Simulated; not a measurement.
# Bi3Ce2Au2, PBE: a self-consistent calculation at fixed positions

Program: an electronic-structure code (development build), plane waves with its own PAW datasets. The cell is a crystal's, with a point defect. It was generated, and needn't be a real material.

## Input

Lengths are in Å, energies in eV and positions fractional. Keys for the starting density, mixing and convergence are left out.

```yaml
crystal:
  lattice:
    - [4.657177, -0.013903, -0.003356]
    - [-0.013903, 4.657353, -0.013327]
    - [-0.007207, -0.028616, 9.92298]
  atoms:
    - { symbol: Bi, position: [0.758199, 0.755027, 0.182089] }
    - { symbol: Ce, position: [0.741923, 0.748972, 0.761331] }
    - { symbol: Ce, position: [0.250814, 0.266615, 0.244495] }
    - { symbol: Bi, position: [0.74663, 0.248475, 0.496535] }
    - { symbol: Bi, position: [0.244264, 0.752684, 0.496752] }
    - { symbol: Au, position: [0.736324, 0.251355, 0.003391] }
    - { symbol: Au, position: [0.257485, 0.744223, 0.998509] }
kpoints:
  mp_grid: { grid: [4, 4, 2], shift: [0.5, 0.0, 0.5] }
magnetization:
  spin_polarized: false
scf:
  occupations: { method: fermi_dirac, width: 0.0303 }
  lower_state_search: "off"
hamiltonian:
  pseudopotentials: { kind: paw }
  xc: pbe
basis:
  ecutwfc: 420
```

## Result

- Free energy: -76642.1707 eV per cell, -10948.8815 eV per atom (its zero depends on the PAW datasets)
- Energy extrapolated to zero smearing: -76642.1435 eV per cell
- Valence electrons: 107
- k-points at the start of the run: 16
- Spin: not polarised

Electrons near each atom are the smooth valence density's integral over a sphere (radii in Å: Bi 1.40, Ce 1.40, Au 1.40). The spheres may overlap, only waves up to 11 Å⁻¹ are summed, and the values aren't ionic charges.

| Atom | Electrons |
|---|---|
| Bi 1 | 12.93 |
| Ce 2 | 9.19 |
| Ce 3 | 9.30 |
| Bi 4 | 12.88 |
| Bi 5 | 12.88 |
| Au 6 | 17.77 |
| Au 7 | 17.77 |

Long-wave Fourier components of the smooth valence density, as its integral over the cell times exp(-iG·r), in electrons:

| h k l | d, Å | Re | Im |
|---|---|---|---|
| 0 0 1 | 9.923 | 15.2 | -13.6 |
| 0 0 2 | 4.961 | 31.1 | -7.42 |
| 0 1 0 | 4.657 | -0.91 | 11.1 |
| 1 0 0 | 4.657 | -1.74 | 11.0 |
| 0 1 -1 | 4.225 | 4.05 | 4.19 |
| 1 0 -1 | 4.218 | 2.05 | 5.33 |
| 1 0 1 | 4.213 | -5.87 | 3.72 |
| 0 1 1 | 4.207 | -5.67 | 4.95 |
| 0 1 -2 | 3.405 | -4.78 | -5.70 |
| 1 0 -2 | 3.398 | -7.99 | -5.51 |
| 1 0 2 | 3.393 | 4.81 | -6.22 |
| 0 1 2 | 3.386 | 4.93 | -6.04 |
| 0 0 3 | 3.308 | -1.95 | 1.38 |
| 1 -1 0 | 3.303 | -23.5 | -0.11 |

This state isn't known to be the ground state.
